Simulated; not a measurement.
# MnSi, PBE: a self-consistent calculation at fixed positions

Program: an electronic-structure code (development build), plane waves with its own PAW datasets. The cell is a known structure type with other elements put in, then strained and with its atoms displaced. It was generated, and needn't be a real material.

## Input

Lengths are in Å, energies in eV and positions fractional. Keys for the starting density, mixing and convergence are left out.

```yaml
crystal:
  lattice:
    - [-0.020084, 2.474271, 2.501175]
    - [2.393659, -0.025238, 2.50633]
    - [2.40033, 2.486096, -0.03191]
  atoms:
    - { symbol: Mn, position: [0.961395, 0.995952, 0.083233] }
    - { symbol: Si, position: [0.625468, 0.432659, 0.451548] }
kpoints:
  mp_grid: { grid: [6, 6, 6], shift: [0.5, 0.0, 0.5] }
magnetization:
  spin_polarized: false
scf:
  occupations: { method: methfessel_paxton, width: 0.0456 }
  lower_state_search: "off"
hamiltonian:
  pseudopotentials: { kind: paw }
  xc: pbe
basis:
  ecutwfc: 420
```

## Result

- Free energy: -4532.5697 eV per cell, -2266.2849 eV per atom (its zero depends on the PAW datasets)
- Energy extrapolated to zero smearing: -4532.5696 eV per cell
- Valence electrons: 19
- k-points at the start of the run: 108
- Spin: not polarised

Electrons near each atom are the smooth valence density's integral over a sphere (radii in Å: Mn 1.40, Si 1.40). The spheres may overlap, only waves up to 11 Å⁻¹ are summed, and the values aren't ionic charges.

| Atom | Electrons |
|---|---|
| Mn 1 | 14.85 |
| Si 2 | 3.94 |

Long-wave Fourier components of the smooth valence density, as its integral over the cell times exp(-iG·r), in electrons:

| h k l | d, Å | Re | Im |
|---|---|---|---|
| 0 0 1 | 2.873 | 7.88 | -5.49 |
| 0 1 0 | 2.863 | 9.28 | -0.20 |
| 1 0 0 | 2.856 | 9.21 | 3.25 |
| 1 1 1 | 2.825 | 8.81 | -2.53 |
| 1 1 0 | 2.519 | 9.39 | 2.25 |
| 1 0 1 | 2.493 | 9.26 | -2.78 |
| 0 1 1 | 2.407 | 7.93 | -3.96 |
| 0 1 -1 | 1.785 | 5.59 | 3.45 |
| 2 1 1 | 1.759 | 6.49 | -0.03 |
| 1 0 -1 | 1.750 | 4.58 | 4.58 |
| 1 -1 0 | 1.736 | 6.17 | 1.48 |
| 1 2 1 | 1.731 | 5.92 | -1.45 |
| 1 1 2 | 1.727 | 4.35 | -4.43 |
| 1 1 -1 | 1.521 | 3.95 | 3.77 |

This state isn't known to be the ground state.
